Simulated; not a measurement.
# B3BiO6, PBE: a self-consistent calculation at fixed positions

Program: an electronic-structure code (development build), plane waves with its own PAW datasets. The cell is strained, with displaced atoms. It was generated, and needn't be a real material.

## Input

Lengths are in Å, energies in eV and positions fractional. Keys for the starting density, mixing and convergence are left out.

```yaml
crystal:
  lattice:
    - [3.49213, 2.616557, -0.000632]
    - [3.444069, -2.548061, 0.151981]
    - [1.574739, 0.208441, -6.246642]
  atoms:
    - { symbol: B, position: [0.729263, 0.284822, 0.494751] }
    - { symbol: B, position: [0.302077, 0.172895, 0.292088] }
    - { symbol: B, position: [0.818547, 0.691108, 0.690134] }
    - { symbol: Bi, position: [0.98289, 0.995764, 0.012377] }
    - { symbol: O, position: [0.41687, 0.294396, 0.445806] }
    - { symbol: O, position: [0.685771, 0.609063, 0.56291] }
    - { symbol: O, position: [0.475874, 0.101338, 0.10475] }
    - { symbol: O, position: [0.91505, 0.505647, 0.902525] }
    - { symbol: O, position: [0.784549, 0.020041, 0.678341] }
    - { symbol: O, position: [0.974629, 0.197815, 0.326731] }
kpoints:
  mp_grid: { grid: [5, 5, 3], shift: [0.0, 0.0, 0.0] }
magnetization:
  spin_polarized: false
scf:
  occupations: { method: fermi_dirac }
  lower_state_search: "off"
hamiltonian:
  pseudopotentials: { kind: paw }
  xc: pbe
basis:
  ecutwfc: 420
```

## Result

- Free energy: -16273.6987 eV per cell, -1627.3699 eV per atom (its zero depends on the PAW datasets)
- Energy extrapolated to zero smearing: -16273.6987 eV per cell
- Valence electrons: 60
- k-points at the start of the run: 38
- Spin: not polarised

Electrons near each atom are the smooth valence density's integral over a sphere (radii in Å: B 1.15, Bi 1.40, O 0.95). The spheres may overlap, only waves up to 11 Å⁻¹ are summed, and the values aren't ionic charges.

| Atom | Electrons |
|---|---|
| B 1 | 5.34 |
| B 2 | 5.50 |
| B 3 | 5.44 |
| Bi 4 | 12.76 |
| O 5 | 5.97 |
| O 6 | 6.12 |
| O 7 | 5.97 |
| O 8 | 5.75 |
| O 9 | 5.99 |
| O 10 | 6.12 |

Long-wave Fourier components of the smooth valence density, as the integral over the cell of the density times exp(-iG·r), in electrons:

| h k l | d, Å | Re | Im |
|---|---|---|---|
| 0 0 1 | 6.271 | 2.06 | -0.88 |
| 1 0 0 | 4.110 | 8.94 | 12.6 |
| 0 1 0 | 4.092 | 10.2 | -11.5 |
| 1 0 1 | 3.769 | 1.42 | -0.36 |
| 0 1 1 | 3.571 | -0.34 | -1.79 |
| 1 1 0 | 3.381 | 0.08 | 1.23 |
| 1 1 1 | 3.299 | -0.14 | -0.15 |
| 0 1 -1 | 3.298 | 20.1 | 8.07 |
| 1 0 -1 | 3.180 | 20.7 | -6.12 |
| 0 0 2 | 3.135 | 11.5 | -1.77 |
| 1 0 2 | 2.748 | 5.36 | 8.08 |
| 1 1 -1 | 2.733 | 2.96 | 1.84 |
| 1 1 2 | 2.607 | 7.69 | 0.73 |
| 0 1 2 | 2.600 | 5.07 | -7.94 |

This state isn't known to be the ground state.
